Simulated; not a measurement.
# Pr2Ag4, r2SCAN +U: a self-consistent calculation at fixed positions

Program: an electronic-structure code (development build), plane waves with its own PAW datasets. The cell is strained, with displaced atoms. It was generated, and needn't be a real material.

## Input

Lengths are in Å, energies in eV and positions fractional. Keys for the starting density, mixing and convergence are left out.

```yaml
crystal:
  lattice:
    - [7.0599, 4.003476, -0.011638]
    - [-2.376367, 4.04343, 0.11323]
    - [-0.08975, 0.136133, 6.712317]
  atoms:
    - { symbol: Pr, position: [0.009774, 0.050806, 0.009134], spin: 2.0 }
    - { symbol: Pr, position: [0.502862, 0.505621, 0.998631], spin: -2.0 }
    - { symbol: Ag, position: [0.179424, 0.47242, 0.482412] }
    - { symbol: Ag, position: [0.6658, 0.058123, 0.510265] }
    - { symbol: Ag, position: [0.302408, 0.97901, 0.47602] }
    - { symbol: Ag, position: [0.809784, 0.519464, 0.51632] }
kpoints:
  mp_grid: { grid: [3, 4, 3], shift: [0.0, 0.5, 0.0] }
magnetization:
  spin_polarized: true
scf:
  occupations: { method: fermi_dirac }
hamiltonian:
  pseudopotentials: { kind: paw }
  xc: r2scan
  hubbard:
    projectors: all-electron-ortho-atomic
    sites: [{ species: Pr, l: f, u: 5.66, j: 0.93 }]
basis:
  ecutwfc: 500
```

## Result

- Free energy: -44311.3325 eV per cell, -7385.2221 eV per atom (its zero depends on the PAW datasets)
- Energy extrapolated to zero smearing: -44311.2862 eV per cell
- Valence electrons: 102
- k-points at the start of the run: 18
- Spin: collinear
- Total spin moment of the cell: about 0.0 μB

Electrons near each atom are the smooth valence density's integral over a sphere (radii in Å: Pr 1.40, Ag 1.40). The spheres may overlap, only waves up to 11 Å⁻¹ are summed, and the values aren't ionic charges. The spin moments are the program's own, from other spheres that don't overlap.

| Atom | Electrons | Spin moment, μB |
|---|---|---|
| Pr 1 | 10.46 | 3.07 |
| Pr 2 | 10.46 | -3.09 |
| Ag 3 | 18.03 | 0.00 |
| Ag 4 | 18.02 | 0.00 |
| Ag 5 | 18.04 | 0.00 |
| Ag 6 | 18.01 | 0.00 |

Long-wave Fourier components of the smooth valence density, as its integral over the cell times exp(-iG·r), in electrons:

| h k l | d, Å | Re | Im |
|---|---|---|---|
| 1 0 0 | 8.115 | -0.60 | -1.49 |
| 0 0 1 | 6.706 | -48.2 | -2.16 |
| 1 0 -1 | 5.175 | 7.01 | 0.86 |
| 1 0 1 | 5.164 | -6.02 | -0.16 |
| 0 1 0 | 4.685 | -1.27 | -6.85 |
| 1 -1 0 | 4.085 | -10.7 | -1.98 |
| 2 0 0 | 4.058 | -24.1 | -6.57 |
| 1 1 0 | 4.031 | -6.07 | -4.19 |
| 0 1 1 | 3.931 | 0.44 | 0.29 |
| 0 1 -1 | 3.757 | 0.38 | 3.63 |
| 1 -1 -1 | 3.558 | 37.7 | 5.70 |
| 1 1 1 | 3.518 | 32.5 | -2.12 |
| 2 0 -1 | 3.475 | 50.4 | 3.05 |
| 2 0 1 | 3.468 | 50.1 | 4.67 |

This state isn't known to be the ground state. An open f shell has many self-consistent states, and a run often ends in a higher one.
